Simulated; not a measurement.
# Nb2Cu4Se8K2, r2SCAN: a self-consistent calculation at fixed positions

Program: an electronic-structure code (development build), plane waves with its own PAW datasets. The cell is strained, with displaced atoms. It was generated, and needn't be a real material.

## Input

Lengths are in Å, energies in eV and positions fractional. Keys for the starting density, mixing and convergence are left out.

```yaml
crystal:
  lattice:
    - [-7.581224, 0.145257, -0.142874]
    - [0.105834, -0.072511, 5.678059]
    - [-0.1256, 9.416927, 2.718727]
  atoms:
    - { symbol: Nb, position: [0.756805, 0.367049, 0.217652] }
    - { symbol: Nb, position: [0.241523, 0.590853, 0.794392] }
    - { symbol: Cu, position: [0.977751, 0.454371, 0.011468] }
    - { symbol: Cu, position: [0.491658, 0.471222, 0.014704] }
    - { symbol: Se, position: [0.750071, 0.744301, 0.981225] }
    - { symbol: Se, position: [0.258622, 0.783588, 0.990414] }
    - { symbol: K, position: [0.735765, 0.993776, 0.63939] }
    - { symbol: K, position: [0.265929, 0.564468, 0.392839] }
    - { symbol: Se, position: [0.725634, 0.510136, 0.435223] }
    - { symbol: Se, position: [0.237467, 0.942566, 0.552983] }
    - { symbol: Cu, position: [0.728947, 0.903708, 0.205643] }
    - { symbol: Cu, position: [0.247029, 0.072485, 0.803812] }
    - { symbol: Se, position: [0.995291, 0.156211, 0.200032] }
    - { symbol: Se, position: [0.023934, 0.343867, 0.764332] }
    - { symbol: Se, position: [0.489244, 0.136447, 0.234296] }
    - { symbol: Se, position: [0.464285, 0.379597, 0.77739] }
kpoints:
  mp_grid: { grid: [3, 4, 2], shift: [0.5, 0.5, 0.0] }
magnetization:
  spin_polarized: false
scf:
  occupations: { method: fermi_dirac }
  lower_state_search: "off"
hamiltonian:
  pseudopotentials: { kind: paw }
  xc: r2scan
basis:
  ecutwfc: 500
```

## Result

- Free energy: -82571.8173 eV per cell, -5160.7386 eV per atom (its zero depends on the PAW datasets)
- Energy extrapolated to zero smearing: -82571.8168 eV per cell
- Valence electrons: 248
- k-points at the start of the run: 12
- Spin: not polarised

Electrons near each atom are the smooth valence density's integral over a sphere (radii in Å: Nb 1.40, Cu 1.40, Se 1.40, K 1.40). The spheres may overlap, only waves up to 11 Å⁻¹ are summed, and the values aren't ionic charges.

| Atom | Electrons |
|---|---|
| Nb 1 | 11.68 |
| Nb 2 | 11.93 |
| Cu 3 | 18.86 |
| Cu 4 | 18.61 |
| Se 5 | 15.12 |
| Se 6 | 15.37 |
| K 7 | 7.81 |
| K 8 | 7.81 |
| Se 9 | 15.06 |
| Se 10 | 14.97 |
| Cu 11 | 18.58 |
| Cu 12 | 19.06 |
| Se 13 | 15.50 |
| Se 14 | 15.42 |
| Se 15 | 15.24 |
| Se 16 | 15.54 |

Long-wave Fourier components of the smooth valence density, as its integral over the cell times exp(-iG·r), in electrons:

| h k l | d, Å | Re | Im |
|---|---|---|---|
| 0 0 1 | 9.446 | 53.9 | -0.16 |
| 1 0 0 | 7.573 | -4.28 | -4.84 |
| 1 0 1 | 6.019 | 61.0 | 5.70 |
| 1 0 -1 | 5.804 | -55.2 | -4.57 |
| 0 1 0 | 5.471 | -18.4 | -14.7 |
| 0 1 1 | 5.398 | -23.5 | -8.10 |
| 0 0 2 | 4.723 | -14.4 | -0.01 |
| 1 -1 0 | 4.535 | 4.26 | -7.72 |
| 1 -1 -1 | 4.447 | -0.75 | 7.52 |
| 1 1 1 | 4.346 | -1.24 | 5.76 |
| 1 1 0 | 4.340 | -0.39 | -21.2 |
| 0 1 -1 | 4.267 | -23.8 | 16.0 |
| 0 1 2 | 4.165 | -44.7 | 25.9 |
| 1 0 2 | 4.076 | 22.9 | -6.31 |

This state isn't known to be the ground state.
